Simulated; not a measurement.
# Al4Cu2Mg2, a composed functional: a self-consistent calculation at fixed positions

Program: an electronic-structure code (development build), plane waves with its own PAW datasets. The cell matches entry 7222567 of the Crystallography Open Database, at 1.033 times its volume per atom.

## Input

Lengths are in Å, energies in eV and positions fractional. Keys for the starting density, mixing and convergence are left out.

```yaml
crystal:
  lattice:
    - [4.055107, 0.0, 0.0]
    - [2.027554, -4.682391, 0.0]
    - [0.0, 0.0, -7.200724]
  atoms:
    - { symbol: Al, position: [0.35577, 0.28846, 0.9444] }
    - { symbol: Al, position: [0.64423, 0.71154, 0.4444] }
    - { symbol: Al, position: [0.64423, 0.71154, 0.0556] }
    - { symbol: Al, position: [0.35577, 0.28846, 0.5556] }
    - { symbol: Cu, position: [0.78008, 0.43984, 0.75] }
    - { symbol: Cu, position: [0.21992, 0.56016, 0.25] }
    - { symbol: Mg, position: [0.0651, 0.8698, 0.75] }
    - { symbol: Mg, position: [0.9349, 0.1302, 0.25] }
kpoints:
  mp_grid: { grid: [5, 4, 3], shift: [0.5, 0.5, 0.5] }
magnetization:
  spin_polarized: false
scf:
  occupations: { method: gaussian, width: 0.0124 }
  lower_state_search: "off"
hamiltonian:
  pseudopotentials: { kind: paw }
  xc: { exchange: r2scan, correlation: pbe }
basis:
  ecutwfc: 500
```

## Result

- Free energy: -19276.8456 eV per cell, -2409.6057 eV per atom (its zero depends on the PAW datasets)
- Energy extrapolated to zero smearing: -19276.8456 eV per cell
- Valence electrons: 70
- k-points at the start of the run: 20
- Spin: not polarised

Electrons near each atom are the smooth valence density's integral over a sphere (radii in Å: Al 1.40, Cu 1.40, Mg 1.40). The spheres may overlap, only waves up to 11 Å⁻¹ are summed, and the values aren't ionic charges.

| Atom | Electrons |
|---|---|
| Al 1 | 2.13 |
| Al 2 | 2.13 |
| Al 3 | 2.13 |
| Al 4 | 2.13 |
| Cu 5 | 18.78 |
| Cu 6 | 18.78 |
| Mg 7 | 8.87 |
| Mg 8 | 8.87 |

Long-wave Fourier components of the smooth valence density, as its integral over the cell times exp(-iG·r), in electrons:

| h k l | d, Å | Re | Im |
|---|---|---|---|
| 0 1 0 | 4.682 | -21.5 | 0.00 |
| 0 1 1 | 3.925 | 1.97 | 0.00 |
| 0 1 -1 | 3.925 | -1.97 | 0.00 |
| 1 0 0 | 3.721 | 17.6 | 0.00 |
| 1 1 0 | 3.721 | 17.6 | 0.00 |
| 0 0 2 | 3.600 | -43.8 | 0.00 |
| 1 0 1 | 3.306 | -23.3 | 0.00 |
| 1 0 -1 | 3.306 | 23.3 | 0.00 |
| 1 1 1 | 3.306 | 23.3 | 0.00 |
| 1 1 -1 | 3.306 | -23.3 | 0.00 |
| 0 1 2 | 2.854 | 16.8 | 0.00 |
| 0 1 -2 | 2.854 | 16.8 | 0.00 |
| 1 0 2 | 2.587 | -17.5 | 0.00 |
| 1 0 -2 | 2.587 | -17.5 | 0.00 |

This state isn't known to be the ground state.
